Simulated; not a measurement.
# Li2N2Zn2, a composed functional: a self-consistent calculation at fixed positions

Program: an electronic-structure code (development build), plane waves with its own PAW datasets. The cell is a crystal's, with a point defect. It was generated, and needn't be a real material.

## Input

Lengths are in Å, energies in eV and positions fractional. Keys for the starting density, mixing and convergence are left out.

```yaml
crystal:
  lattice:
    - [-2.471061, 5.003394, 2.487077]
    - [2.474609, 0.008678, 2.473268]
    - [2.49229, 2.516812, -0.009002]
  atoms:
    - { symbol: Li, position: [0.008568, 0.995375, 0.998629] }
    - { symbol: "N", position: [0.494776, 0.503932, 0.99572] }
    - { symbol: Zn, position: [0.371071, 0.11516, 0.76275] }
    - { symbol: Zn, position: [0.87909, 0.61392, 0.755133] }
    - { symbol: "N", position: [0.129126, 0.3726, 0.241418] }
    - { symbol: Li, position: [0.637687, 0.880669, 0.250345] }
kpoints:
  mp_grid: { grid: [2, 4, 4], shift: [0, 0, 0] }
magnetization:
  spin_polarized: false
scf:
  occupations: { method: gaussian, width: 0.0772 }
hamiltonian:
  pseudopotentials: { kind: paw }
  xc: { exchange: pbe, correlation: pbe, exx: { coeff: 0.13 } }
basis:
  ecutwfc: 420
```

## Result

The hybrid ran on the mesh above. Its free energy and density were then corrected to a 3×6×6 mesh, by adding the change that a PBE run showed between the two meshes.

- Free energy: -7811.4832 eV per cell, -1301.9139 eV per atom (its zero depends on the PAW datasets)
- Valence electrons: 40
- k-points at the start of the run: 20
- Spin: not polarised

Electrons near each atom are the smooth valence density's integral over a sphere (radii in Å: Li 1.40, N 1.02, Zn 1.40). The spheres may overlap, only waves up to 11 Å⁻¹ are summed, and the values aren't ionic charges.

| Atom | Electrons |
|---|---|
| Li 1 | 4.04 |
| N 2 | 4.72 |
| Zn 3 | 11.41 |
| Zn 4 | 11.39 |
| N 5 | 4.56 |
| Li 6 | 3.36 |

Long-wave Fourier components of the smooth valence density, as the integral over the cell of the density times exp(-iG·r), in electrons:

| h k l | d, Å | Re | Im |
|---|---|---|---|
| 1 0 0 | 5.747 | -0.11 | -2.01 |
| 1 0 1 | 3.027 | -2.45 | -1.56 |
| 0 1 1 | 2.997 | -2.48 | 0.59 |
| 0 1 0 | 2.989 | -2.55 | -1.08 |
| 0 0 1 | 2.890 | 6.21 | 11.5 |
| 1 1 1 | 2.876 | 5.32 | -11.3 |
| 2 0 0 | 2.873 | 4.79 | 11.2 |
| 1 -1 0 | 2.863 | 4.19 | -11.3 |
| 2 0 1 | 2.507 | -15.0 | 1.14 |
| 1 -1 -1 | 2.482 | -15.0 | 0.33 |
| 1 1 0 | 2.481 | -14.9 | -0.87 |
| 1 0 -1 | 2.289 | -0.72 | 0.00 |
| 2 1 1 | 2.288 | -0.79 | 0.45 |
| 2 -1 0 | 2.278 | -0.93 | -0.24 |

This state isn't known to be the ground state.
